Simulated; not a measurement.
# Li2HCu, PBEsol: a self-consistent calculation at fixed positions

Program: an electronic-structure code (development build), plane waves with its own PAW datasets. The cell is a known structure type with other elements put in, then strained and with its atoms displaced. It was generated, and needn't be a real material.

## Input

Lengths are in Å, energies in eV and positions fractional. Keys for the starting density, mixing and convergence are left out.

```yaml
crystal:
  lattice:
    - [-0.050069, 2.856194, 2.856269]
    - [2.836132, -0.02079, 2.82699]
    - [2.802625, 2.793408, 0.012717]
  atoms:
    - { symbol: Li, position: [0.428652, 0.540878, 0.576178] }
    - { symbol: H, position: [0.030964, 0.915022, 0.014645] }
    - { symbol: Cu, position: [0.715681, 0.783968, 0.714394] }
    - { symbol: Li, position: [0.2678, 0.266466, 0.23127] }
kpoints:
  mp_grid: { grid: [5, 6, 6], shift: [0.5, 0.5, 0.0] }
magnetization:
  spin_polarized: false
scf:
  occupations: { method: gaussian, width: 0.1664 }
  lower_state_search: "off"
hamiltonian:
  pseudopotentials: { kind: paw }
  xc: pbesol
basis:
  ecutwfc: 420
```

## Result

- Free energy: -7008.6913 eV per cell, -1752.1728 eV per atom (its zero depends on the PAW datasets)
- Energy extrapolated to zero smearing: -7008.6817 eV per cell
- Valence electrons: 26
- k-points at the start of the run: 90
- Spin: not polarised

Electrons near each atom are the smooth valence density's integral over a sphere (radii in Å: Li 1.40, H 0.66, Cu 1.40). The spheres may overlap, only waves up to 11 Å⁻¹ are summed, and the values aren't ionic charges.

| Atom | Electrons |
|---|---|
| Li 1 | 3.04 |
| H 2 | 0.50 |
| Cu 3 | 18.31 |
| Li 4 | 2.74 |

Long-wave Fourier components of the smooth valence density, as its integral over the cell times exp(-iG·r), in electrons:

| h k l | d, Å | Re | Im |
|---|---|---|---|
| 1 0 0 | 3.332 | -4.54 | 12.0 |
| 0 1 0 | 3.287 | 1.71 | 13.7 |
| 1 1 1 | 3.255 | 2.44 | -12.1 |
| 0 0 1 | 3.235 | -4.15 | 13.6 |
| 0 1 1 | 2.844 | -14.1 | -1.07 |
| 1 1 0 | 2.835 | -13.6 | 0.87 |
| 1 0 1 | 2.834 | -12.2 | -6.28 |
| 1 -1 0 | 2.037 | 13.4 | 5.50 |
| 2 1 1 | 2.019 | 13.6 | 4.83 |
| 1 0 -1 | 2.013 | 14.1 | 0.72 |
| 1 2 1 | 2.002 | 14.3 | -0.66 |
| 0 1 -1 | 1.990 | 13.4 | -4.58 |
| 1 1 2 | 1.978 | 13.0 | 3.97 |
| 1 -1 -1 | 1.733 | 1.90 | -9.89 |

This state isn't known to be the ground state.
